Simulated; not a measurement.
# ZrOs, a composed functional: a self-consistent calculation at fixed positions

Program: an electronic-structure code (development build), plane waves with its own PAW datasets. The cell is strained, with displaced atoms. It was generated, and needn't be a real material.

## Input

Lengths are in Å, energies in eV and positions fractional. Keys for the starting density, mixing and convergence are left out.

```yaml
crystal:
  lattice:
    - [3.302113, -0.080871, -0.006008]
    - [-0.080871, 3.443265, 0.050256]
    - [-0.006008, 0.050256, 3.347072]
  atoms:
    - { symbol: Zr, position: [0.465885, 0.537832, 0.496824] }
    - { symbol: Os, position: [0.9996, 0.005125, 0.951664], spin: 2.0 }
kpoints:
  mp_grid: { grid: [3, 3, 3], shift: [0, 0, 0] }
magnetization:
  spin_polarized: true
scf:
  occupations: { method: fermi_dirac }
hamiltonian:
  pseudopotentials: { kind: paw }
  xc:
    exchange: pbe
    correlation: pbe
    exx: { coeff: 0.449, omega: 0.276 }
basis:
  ecutwfc: 420
```

## Result

The hybrid ran on the mesh above. Its free energy and density were then corrected to a 6×5×5 mesh, by adding the change that a PBE run showed between the two meshes.

- Free energy: -15576.2138 eV per cell, -7788.1069 eV per atom (its zero depends on the PAW datasets)
- Valence electrons: 28
- k-points at the start of the run: 14
- Spin: collinear, with every site's spin moment under 0.01 μB

Electrons near each atom are the smooth valence density's integral over a sphere (radii in Å: Zr 1.40, Os 1.40). The spheres may overlap, only waves up to 11 Å⁻¹ are summed, and the values aren't ionic charges.

| Atom | Electrons |
|---|---|
| Zr 1 | 9.97 |
| Os 2 | 14.79 |

Long-wave Fourier components of the smooth valence density, as its integral over the cell times exp(-iG·r), in electrons:

| h k l | d, Å | Re | Im |
|---|---|---|---|
| 0 1 0 | 3.439 | 3.78 | 1.29 |
| 0 0 1 | 3.346 | 3.03 | 2.93 |
| 1 0 0 | 3.299 | 3.65 | -1.39 |
| 1 -1 0 | 2.440 | 10.9 | 2.15 |
| 0 1 1 | 2.434 | 11.0 | 0.94 |
| 0 1 -1 | 2.364 | 10.3 | -3.26 |
| 1 0 -1 | 2.352 | 10.4 | -1.18 |
| 1 0 1 | 2.346 | 10.3 | 2.95 |
| 1 1 0 | 2.326 | 10.6 | -0.28 |
| 1 -1 -1 | 1.993 | 1.94 | -2.62 |
| 1 -1 1 | 1.950 | 1.83 | 0.23 |
| 1 1 1 | 1.926 | 1.56 | 1.25 |
| 1 1 -1 | 1.894 | 1.43 | -1.33 |
| 0 2 0 | 1.720 | 5.55 | -1.24 |

This state isn't known to be the ground state.
